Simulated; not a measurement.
# Li2SnZn, r2SCAN: a self-consistent calculation at fixed positions

Program: an electronic-structure code (development build), plane waves with its own PAW datasets. The cell is strained, with displaced atoms. It was generated, and needn't be a real material.

## Input

Lengths are in Å, energies in eV and positions fractional. Keys for the starting density, mixing and convergence are left out.

```yaml
crystal:
  lattice:
    - [-0.013579, 3.38364, 3.364614]
    - [3.358162, 0.001222, 3.349814]
    - [3.372304, 3.382982, -0.01292]
  atoms:
    - { symbol: Li, position: [0.24877, 0.266514, 0.243665] }
    - { symbol: Li, position: [0.752534, 0.748757, 0.758893] }
    - { symbol: Sn, position: [0.002839, 0.996969, 2.1e-05] }
    - { symbol: Zn, position: [0.501955, 0.505173, 0.491738] }
kpoints:
  mp_grid: { grid: [5, 5, 5], shift: [0.0, 0.0, 0.5] }
magnetization:
  spin_polarized: false
scf:
  occupations: { method: gaussian, width: 0.0372 }
  lower_state_search: "off"
hamiltonian:
  pseudopotentials: { kind: paw }
  xc: r2scan
basis:
  ecutwfc: 500
```

## Result

- Free energy: -9775.3880 eV per cell, -2443.8470 eV per atom (its zero depends on the PAW datasets)
- Energy extrapolated to zero smearing: -9775.3869 eV per cell
- Valence electrons: 32
- k-points at the start of the run: 63
- Spin: not polarised

Electrons near each atom are the smooth valence density's integral over a sphere (radii in Å: Li 1.40, Sn 1.40, Zn 1.40). The spheres may overlap, only waves up to 11 Å⁻¹ are summed, and the values aren't ionic charges.

| Atom | Electrons |
|---|---|
| Li 1 | 2.65 |
| Li 2 | 2.65 |
| Sn 3 | 12.18 |
| Zn 4 | 10.96 |

Long-wave Fourier components of the smooth valence density, as its integral over the cell times exp(-iG·r), in electrons:

| h k l | d, Å | Re | Im |
|---|---|---|---|
| 1 0 0 | 3.906 | 0.44 | -0.06 |
| 0 0 1 | 3.905 | 0.58 | -0.50 |
| 1 1 1 | 3.885 | 0.36 | -0.06 |
| 0 1 0 | 3.883 | 0.14 | 0.51 |
| 1 0 1 | 3.383 | 14.0 | 0.24 |
| 0 1 1 | 3.372 | 14.0 | 0.57 |
| 1 1 0 | 3.364 | 14.0 | -0.18 |
| 1 0 -1 | 2.391 | 17.0 | -0.57 |
| 1 1 2 | 2.388 | 16.9 | 0.22 |
| 1 -1 0 | 2.388 | 16.9 | 0.05 |
| 2 1 1 | 2.386 | 16.9 | -0.35 |
| 0 1 -1 | 2.385 | 16.9 | -0.62 |
| 1 2 1 | 2.372 | 16.8 | -0.40 |
| 2 0 1 | 2.040 | -1.39 | -0.36 |

This state isn't known to be the ground state.
